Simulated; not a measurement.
# ReF6YSr2, BLYP: a self-consistent calculation at fixed positions

Program: an electronic-structure code (development build), plane waves with its own PAW datasets. The cell is a known structure type with other elements put in, at an estimated volume. It was generated, and needn't be a real material.

## Input

Lengths are in Å, energies in eV and positions fractional. Keys for the starting density, mixing and convergence are left out.

```yaml
crystal:
  lattice:
    - [0.0, 4.243312, 4.243312]
    - [4.243312, 0.0, 4.243312]
    - [4.243312, 4.243312, 0.0]
  atoms:
    - { symbol: Re, position: [0.0, 0.0, 0.0] }
    - { symbol: F, position: [0.75, 0.25, 0.25] }
    - { symbol: F, position: [0.25, 0.75, 0.25] }
    - { symbol: F, position: [0.25, 0.75, 0.75] }
    - { symbol: F, position: [0.75, 0.25, 0.75] }
    - { symbol: F, position: [0.25, 0.25, 0.75] }
    - { symbol: F, position: [0.75, 0.75, 0.25] }
    - { symbol: "Y", position: [0.5, 0.5, 0.5] }
    - { symbol: Sr, position: [0.25, 0.25, 0.25] }
    - { symbol: Sr, position: [0.75, 0.75, 0.75] }
kpoints:
  mp_grid: { grid: [4, 4, 4], shift: [0.0, 0.0, 0.0] }
magnetization:
  spin_polarized: false
scf:
  occupations: { method: fermi_dirac, width: 0.0294 }
  lower_state_search: "off"
hamiltonian:
  pseudopotentials: { kind: paw }
  xc: blyp
basis:
  ecutwfc: 420
```

## Result

- Free energy: -26735.7903 eV per cell, -2673.5790 eV per atom (its zero depends on the PAW datasets)
- Energy extrapolated to zero smearing: -26735.7872 eV per cell
- Valence electrons: 88
- k-points at the start of the run: 8
- Spin: not polarised

Electrons near each atom are the smooth valence density's integral over a sphere (radii in Å: Re 1.40, F 0.96, Y 1.40, Sr 1.40). The spheres may overlap, only waves up to 11 Å⁻¹ are summed, and the values aren't ionic charges.

| Atom | Electrons |
|---|---|
| Re 1 | 13.83 |
| F 2 | 6.76 |
| F 3 | 6.76 |
| F 4 | 6.76 |
| F 5 | 6.76 |
| F 6 | 6.76 |
| F 7 | 6.76 |
| Y 8 | 9.38 |
| Sr 9 | 8.00 |
| Sr 10 | 8.00 |

Long-wave Fourier components of the smooth valence density, as its integral over the cell times exp(-iG·r), in electrons:

| h k l | d, Å | Re | Im |
|---|---|---|---|
| 0 0 1 | 4.900 | 3.95 | 0.00 |
| 0 1 0 | 4.900 | 3.95 | 0.00 |
| 1 0 0 | 4.900 | 3.95 | 0.00 |
| 1 1 1 | 4.900 | 3.95 | 0.00 |
| 0 1 1 | 4.243 | 17.8 | 0.00 |
| 1 0 1 | 4.243 | 17.8 | 0.00 |
| 1 1 0 | 4.243 | 17.8 | 0.00 |
| 0 1 -1 | 3.001 | 11.9 | 0.00 |
| 1 0 -1 | 3.001 | 11.9 | 0.00 |
| 1 1 2 | 3.001 | 11.9 | 0.00 |
| 1 2 1 | 3.001 | 11.9 | 0.00 |
| 1 -1 0 | 3.001 | 11.9 | 0.00 |
| 2 1 1 | 3.001 | 11.9 | 0.00 |
| 2 2 1 | 2.559 | 2.50 | 0.00 |

This state isn't known to be the ground state.
